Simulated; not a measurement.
# CeIn3, a composed functional: a self-consistent calculation at fixed positions

Program: an electronic-structure code (development build), plane waves with its own PAW datasets. The cell is a known structure type with other elements put in, at an estimated volume. It was generated, and needn't be a real material.

## Input

Lengths are in Å, energies in eV and positions fractional. Keys for the starting density, mixing and convergence are left out.

```yaml
crystal:
  lattice:
    - [4.597377, 0.0, 0.0]
    - [0.0, 4.597377, 0.0]
    - [0.0, 0.0, 4.597377]
  atoms:
    - { symbol: Ce, position: [0.0, 0.0, 0.0] }
    - { symbol: In, position: [0.0, 0.5, 0.5] }
    - { symbol: In, position: [0.5, 0.0, 0.5] }
    - { symbol: In, position: [0.5, 0.5, 0.0] }
kpoints:
  mp_grid: { grid: [4, 4, 4], shift: [0.0, 0.0, 0.0] }
magnetization:
  spin_polarized: false
scf:
  occupations: { method: fermi_dirac }
  lower_state_search: "off"
hamiltonian:
  pseudopotentials: { kind: paw }
  xc: { exchange: { rpw86: 0.36, rpbe: 0.64 }, correlation: vwn5 }
basis:
  ecutwfc: 420
```

## Result

- Free energy: -23700.5398 eV per cell, -5925.1350 eV per atom (its zero depends on the PAW datasets)
- Energy extrapolated to zero smearing: -23700.4126 eV per cell
- Valence electrons: 51
- k-points at the start of the run: 10
- Spin: not polarised

Electrons near each atom are the smooth valence density's integral over a sphere (radii in Å: Ce 1.40, In 1.40). The spheres may overlap, only waves up to 11 Å⁻¹ are summed, and the values aren't ionic charges.

| Atom | Electrons |
|---|---|
| Ce 1 | 9.47 |
| In 2 | 11.58 |
| In 3 | 11.58 |
| In 4 | 11.58 |

Long-wave Fourier components of the smooth valence density, as its integral over the cell times exp(-iG·r), in electrons:

| h k l | d, Å | Re | Im |
|---|---|---|---|
| 0 0 1 | 4.597 | -2.29 | 0.00 |
| 0 1 0 | 4.597 | -2.29 | 0.00 |
| 1 0 0 | 4.597 | -2.29 | 0.00 |
| 0 1 1 | 3.251 | -2.98 | 0.00 |
| 0 1 -1 | 3.251 | -2.98 | 0.00 |
| 1 0 1 | 3.251 | -2.98 | 0.00 |
| 1 0 -1 | 3.251 | -2.98 | 0.00 |
| 1 1 0 | 3.251 | -2.98 | 0.00 |
| 1 -1 0 | 3.251 | -2.98 | 0.00 |
| 1 1 1 | 2.654 | 23.8 | 0.00 |
| 1 1 -1 | 2.654 | 23.8 | 0.00 |
| 1 -1 1 | 2.654 | 23.8 | 0.00 |
| 1 -1 -1 | 2.654 | 23.8 | 0.00 |
| 0 0 2 | 2.299 | 19.6 | 0.00 |

This state isn't known to be the ground state.
